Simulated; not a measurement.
# NbSi2, PBE: a self-consistent calculation at fixed positions

Program: an electronic-structure code (development build), plane waves with its own PAW datasets. The cell is a known structure type with other elements put in, at an estimated volume. It was generated, and needn't be a real material.

## Input

Lengths are in Å, energies in eV and positions fractional. Keys for the starting density, mixing and convergence are left out.

```yaml
crystal:
  lattice:
    - [3.636106, 0.0, 0.0]
    - [-1.818053, 3.148963, 0.0]
    - [0.0, 0.0, 3.87376]
  atoms:
    - { symbol: Nb, position: [0.0, 0.0, 0.0] }
    - { symbol: Si, position: [0.3333, 0.6667, 0.5] }
    - { symbol: Si, position: [0.6666, 0.3333, 0.5] }
kpoints:
  mp_grid: { grid: [6, 6, 5], shift: [0.0, 0.0, 0.0] }
magnetization:
  spin_polarized: false
scf:
  occupations: { method: cold, width: 0.0415 }
  lower_state_search: "off"
hamiltonian:
  pseudopotentials: { kind: paw }
  xc: pbe
basis:
  ecutwfc: 420
```

## Result

- Free energy: -5822.2326 eV per cell, -1940.7442 eV per atom (its zero depends on the PAW datasets)
- Energy extrapolated to zero smearing: -5822.2321 eV per cell
- Valence electrons: 21
- k-points at the start of the run: 39
- Spin: not polarised

Electrons near each atom are the smooth valence density's integral over a sphere (radii in Å: Nb 1.40, Si 1.40). The spheres may overlap, only waves up to 11 Å⁻¹ are summed, and the values aren't ionic charges.

| Atom | Electrons |
|---|---|
| Nb 1 | 11.31 |
| Si 2 | 4.35 |
| Si 3 | 4.35 |

Long-wave Fourier components of the smooth valence density, as its integral over the cell times exp(-iG·r), in electrons:

| h k l | d, Å | Re | Im |
|---|---|---|---|
| 0 0 1 | 3.874 | 4.73 | 0.00 |
| 0 1 0 | 3.149 | 5.87 | 0.00 |
| 1 0 0 | 3.149 | 5.87 | 0.00 |
| 1 -1 0 | 3.149 | 5.87 | 0.00 |
| 0 1 1 | 2.443 | 5.69 | 0.00 |
| 0 1 -1 | 2.443 | 5.69 | 0.00 |
| 1 0 1 | 2.443 | 5.69 | 0.00 |
| 1 0 -1 | 2.443 | 5.69 | 0.00 |
| 1 -1 1 | 2.443 | 5.69 | 0.00 |
| 1 -1 -1 | 2.443 | 5.69 | 0.00 |
| 0 0 2 | 1.937 | 3.52 | 0.00 |
| 1 1 0 | 1.818 | 2.76 | 0.00 |
| 1 -2 0 | 1.818 | 2.76 | 0.00 |
| 2 -1 0 | 1.818 | 2.76 | 0.00 |

This state isn't known to be the ground state.
